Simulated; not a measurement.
# O3Cu2Sr, r2SCAN +U: a self-consistent calculation at fixed positions

Program: an electronic-structure code (development build), plane waves with its own PAW datasets. The cell is strained, with displaced atoms. It was generated, and needn't be a real material.

## Input

Lengths are in Å, energies in eV and positions fractional. Keys for the starting density, mixing and convergence are left out.

```yaml
crystal:
  lattice:
    - [3.866475, -0.105456, -0.058437]
    - [2.088323, -6.05567, -0.022198]
    - [0.051916, 0.004241, -3.485134]
  atoms:
    - { symbol: O, position: [0.495704, 0.980236, 0.011941] }
    - { symbol: Cu, position: [0.308963, 0.330747, 0.023599], spin: 1.0 }
    - { symbol: Cu, position: [0.653255, 0.675231, 0.991291], spin: -1.0 }
    - { symbol: O, position: [0.172306, 0.650363, 0.014822] }
    - { symbol: O, position: [0.848346, 0.328395, 0.984663] }
    - { symbol: Sr, position: [0.011977, 0.986079, 0.528814] }
kpoints:
  mp_grid: { grid: [5, 3, 5], shift: [0.5, 0.5, 0.0] }
magnetization:
  spin_polarized: true
scf:
  occupations: { method: cold, width: 0.0583 }
hamiltonian:
  pseudopotentials: { kind: paw }
  xc: r2scan
  hubbard:
    projectors: all-electron-ortho-atomic
    sites: [{ species: Cu, l: d, u_eff: 4.73 }]
basis:
  ecutwfc: 500
```

## Result

- Free energy: -18522.3940 eV per cell, -3087.0657 eV per atom (its zero depends on the PAW datasets)
- Energy extrapolated to zero smearing: -18522.3940 eV per cell
- Valence electrons: 66
- k-points at the start of the run: 38
- Spin: collinear
- Total spin moment of the cell: about 0.0 μB

Electrons near each atom are the smooth valence density's integral over a sphere (radii in Å: O 0.95, Cu 1.40, Sr 1.40). The spheres may overlap, only waves up to 11 Å⁻¹ are summed, and the values aren't ionic charges. The spin moments are the program's own, from other spheres that don't overlap.

| Atom | Electrons | Spin moment, μB |
|---|---|---|
| O 1 | 5.74 | -0.01 |
| Cu 2 | 19.03 | 0.66 |
| Cu 3 | 19.13 | -0.66 |
| O 4 | 5.72 | -0.03 |
| O 5 | 5.72 | 0.03 |
| Sr 6 | 8.11 | 0.00 |

Long-wave Fourier components of the smooth valence density, as its integral over the cell times exp(-iG·r), in electrons:

| h k l | d, Å | Re | Im |
|---|---|---|---|
| 0 1 0 | 5.997 | -8.93 | 1.29 |
| 1 1 0 | 3.734 | -12.1 | -2.46 |
| 1 0 0 | 3.620 | -8.52 | -2.62 |
| 0 0 1 | 3.484 | 39.8 | -0.79 |
| 0 1 -1 | 3.017 | -16.4 | -1.00 |
| 0 1 1 | 3.008 | -20.1 | 1.43 |
| 0 2 0 | 2.998 | -11.0 | 2.04 |
| 1 2 0 | 2.854 | 19.3 | 0.90 |
| 1 -1 0 | 2.706 | 18.7 | 4.67 |
| 1 1 1 | 2.584 | -16.2 | -0.33 |
| 1 0 1 | 2.548 | -18.9 | -0.15 |
| 1 1 -1 | 2.512 | -21.4 | -4.06 |
| 1 0 -1 | 2.474 | -12.5 | -2.71 |
| 0 2 -1 | 2.277 | -18.0 | -0.43 |

This state isn't known to be the ground state.
